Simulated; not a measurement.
# Ir4Sm2, r2SCAN: a self-consistent calculation at fixed positions

Program: an electronic-structure code (development build), plane waves with its own PAW datasets. The cell is a known structure type with other elements put in, at an estimated volume. It was generated, and needn't be a real material.

## Input

Lengths are in Å, energies in eV and positions fractional. Keys for the starting density, mixing and convergence are left out.

```yaml
crystal:
  lattice:
    - [0.0, 3.863004, 3.863004]
    - [3.863004, 0.0, 3.863004]
    - [3.863004, 3.863004, 0.0]
  atoms:
    - { symbol: Ir, position: [0.625, 0.625, 0.625] }
    - { symbol: Ir, position: [0.125, 0.625, 0.625] }
    - { symbol: Ir, position: [0.625, 0.625, 0.125] }
    - { symbol: Ir, position: [0.625, 0.125, 0.625] }
    - { symbol: Sm, position: [0.0, 0.0, 0.0] }
    - { symbol: Sm, position: [0.25, 0.25, 0.25] }
kpoints:
  mp_grid: { grid: [4, 4, 4], shift: [0.0, 0.0, 0.0] }
magnetization:
  spin_polarized: false
scf:
  occupations: { method: fermi_dirac }
  lower_state_search: standard
hamiltonian:
  pseudopotentials: { kind: paw }
  xc: r2scan
basis:
  ecutwfc: 500
```

## Result

- Free energy: -64305.5808 eV per cell, -10717.5968 eV per atom (its zero depends on the PAW datasets)
- Energy extrapolated to zero smearing: -64305.3552 eV per cell
- Valence electrons: 100
- k-points at the start of the run: 36 (the crystal's symmetry wasn't imposed)
- Spin: not polarised

Electrons near each atom are the smooth valence density's integral over a sphere (radii in Å: Ir 1.40, Sm 1.40). The spheres may overlap, only waves up to 11 Å⁻¹ are summed, and the values aren't ionic charges.

| Atom | Electrons |
|---|---|
| Ir 1 | 16.02 |
| Ir 2 | 16.02 |
| Ir 3 | 16.02 |
| Ir 4 | 16.02 |
| Sm 5 | 13.74 |
| Sm 6 | 13.74 |

Long-wave Fourier components of the smooth valence density, as its integral over the cell times exp(-iG·r), in electrons:

| h k l | d, Å | Re | Im |
|---|---|---|---|
| 0 0 1 | 4.461 | -7.03 | 7.03 |
| 0 1 0 | 4.461 | -7.03 | 7.03 |
| 1 0 0 | 4.461 | -7.03 | 7.03 |
| 1 1 1 | 4.461 | -7.03 | -7.03 |
| 0 1 -1 | 2.732 | 15.5 | 0.00 |
| 1 0 -1 | 2.732 | 15.5 | 0.00 |
| 1 1 2 | 2.732 | 15.5 | 0.00 |
| 1 2 1 | 2.732 | 15.5 | 0.00 |
| 1 -1 0 | 2.732 | 15.5 | 0.00 |
| 2 1 1 | 2.732 | 15.5 | 0.00 |
| 0 1 2 | 2.329 | 16.8 | 16.8 |
| 0 2 1 | 2.329 | 16.8 | 16.8 |
| 1 0 2 | 2.329 | 16.9 | 16.9 |
| 1 2 2 | 2.329 | 16.9 | -16.9 |

This state isn't known to be the ground state.
